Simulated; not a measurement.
# Au5ZnS, r2SCAN: a self-consistent calculation at fixed positions

Program: an electronic-structure code (development build), plane waves with its own PAW datasets. The cell is a known structure type with other elements put in, at an estimated volume, with no exact symmetry. It was generated, and needn't be a real material.

## Input

Lengths are in Å, energies in eV and positions fractional. Keys for the starting density, mixing and convergence are left out.

```yaml
crystal:
  lattice:
    - [4.16753217, -0.00936287, 0.02960961]
    - [-0.00936287, 4.06666763, -0.02446723]
    - [0.05200509, -0.04297287, 7.18083253]
  atoms:
    - { symbol: Au, position: [0.497879, 0.999506, 0.738685] }
    - { symbol: Au, position: [0.013629, 0.518767, 0.744319] }
    - { symbol: Au, position: [0.495718, 0.996092, 0.290975] }
    - { symbol: Au, position: [0.995025, 0.483518, 0.281398] }
    - { symbol: Au, position: [0.017177, 0.97755, 0.995669] }
    - { symbol: Zn, position: [0.478455, 0.487216, 0.999628] }
    - { symbol: S, position: [0.978549, 0.013544, 0.505086] }
kpoints:
  mp_grid: { grid: [4, 5, 3], shift: [0.0, 0.0, 0.5] }
magnetization:
  spin_polarized: false
scf:
  occupations: { method: fermi_dirac }
  lower_state_search: "off"
hamiltonian:
  pseudopotentials: { kind: paw }
  xc: r2scan
basis:
  ecutwfc: 500
```

## Result

- Free energy: -70048.0257 eV per cell, -10006.8608 eV per atom (its zero depends on the PAW datasets)
- Energy extrapolated to zero smearing: -70047.9846 eV per cell
- Valence electrons: 113
- k-points at the start of the run: 31
- Spin: not polarised

Electrons near each atom are the smooth valence density's integral over a sphere (radii in Å: Au 1.40, Zn 1.40, S 1.32). The spheres may overlap, only waves up to 11 Å⁻¹ are summed, and the values aren't ionic charges.

| Atom | Electrons |
|---|---|
| Au 1 | 17.93 |
| Au 2 | 17.96 |
| Au 3 | 17.86 |
| Au 4 | 17.87 |
| Au 5 | 17.97 |
| Zn 6 | 11.17 |
| S 7 | 5.43 |

Long-wave Fourier components of the smooth valence density, as its integral over the cell times exp(-iG·r), in electrons:

| h k l | d, Å | Re | Im |
|---|---|---|---|
| 0 0 1 | 7.180 | 13.6 | 1.51 |
| 1 0 0 | 4.167 | 8.59 | -3.78 |
| 0 1 0 | 4.066 | 8.58 | 1.55 |
| 1 0 1 | 3.627 | 3.71 | -2.85 |
| 0 0 2 | 3.590 | -24.9 | 9.51 |
| 1 0 -1 | 3.582 | 0.84 | -3.33 |
| 0 1 -1 | 3.557 | 2.29 | 0.93 |
| 0 1 1 | 3.520 | -3.08 | 2.16 |
| 1 -1 0 | 2.917 | -24.0 | -1.52 |
| 1 1 0 | 2.904 | -23.3 | 2.29 |
| 1 0 2 | 2.739 | 4.37 | -0.97 |
| 1 -1 1 | 2.720 | 23.3 | -2.94 |
| 0 1 -2 | 2.707 | 4.96 | -0.61 |
| 1 0 -2 | 2.701 | 4.20 | -0.94 |

This state isn't known to be the ground state.
